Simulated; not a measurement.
# Tl2K2Mn2, PBE: a self-consistent calculation at fixed positions

Program: an electronic-structure code (development build), plane waves with its own PAW datasets. The cell is a known structure type with other elements put in, then strained and with its atoms displaced. It was generated, and needn't be a real material.

## Input

Lengths are in Å, energies in eV and positions fractional. Keys for the starting density, mixing and convergence are left out.

```yaml
crystal:
  lattice:
    - [0.085427, 3.833582, 0.02446]
    - [6.806558, -1.764976, -0.013216]
    - [1.901179, 0.001405, -6.322235]
  atoms:
    - { symbol: Tl, position: [0.342219, 0.697764, 0.896907] }
    - { symbol: Tl, position: [0.652352, 0.305319, 0.125737] }
    - { symbol: K, position: [0.088596, 0.262209, 0.651785] }
    - { symbol: K, position: [0.8675, 0.748667, 0.318194] }
    - { symbol: Mn, position: [0.754464, 0.517245, 0.743593] }
    - { symbol: Mn, position: [0.243254, 0.504028, 0.236932] }
kpoints:
  mp_grid: { grid: [5, 3, 3], shift: [0.0, 0.5, 0.5] }
magnetization:
  spin_polarized: false
scf:
  occupations: { method: fermi_dirac }
  lower_state_search: "off"
hamiltonian:
  pseudopotentials: { kind: paw }
  xc: pbe
basis:
  ecutwfc: 420
```

## Result

- Free energy: -33751.7727 eV per cell, -5625.2955 eV per atom (its zero depends on the PAW datasets)
- Energy extrapolated to zero smearing: -33751.5469 eV per cell
- Valence electrons: 74
- k-points at the start of the run: 23
- Spin: not polarised

Electrons near each atom are the smooth valence density's integral over a sphere (radii in Å: Tl 1.40, K 1.40, Mn 1.40). The spheres may overlap, only waves up to 11 Å⁻¹ are summed, and the values aren't ionic charges.

| Atom | Electrons |
|---|---|
| Tl 1 | 11.60 |
| Tl 2 | 11.50 |
| K 3 | 7.98 |
| K 4 | 8.00 |
| Mn 5 | 14.39 |
| Mn 6 | 14.71 |

Long-wave Fourier components of the smooth valence density, as its integral over the cell times exp(-iG·r), in electrons:

| h k l | d, Å | Re | Im |
|---|---|---|---|
| 0 1 0 | 6.554 | -35.6 | 1.94 |
| 0 0 1 | 6.322 | 9.69 | -1.88 |
| 0 1 1 | 5.393 | -7.12 | 2.25 |
| 0 1 -1 | 4.009 | -3.22 | 1.65 |
| 1 0 0 | 3.723 | 0.32 | 1.07 |
| 1 -1 0 | 3.632 | -2.75 | 0.98 |
| 0 2 1 | 3.327 | 4.20 | 0.18 |
| 1 0 1 | 3.310 | -18.3 | -1.18 |
| 1 -1 -1 | 3.282 | -16.6 | 0.16 |
| 0 2 0 | 3.277 | -0.95 | -1.95 |
| 0 1 2 | 3.235 | -1.59 | 2.03 |
| 0 0 2 | 3.161 | -24.6 | -3.92 |
| 1 0 -1 | 3.115 | -2.18 | -2.80 |
| 1 -1 1 | 3.031 | -2.46 | 0.80 |

This state isn't known to be the ground state.
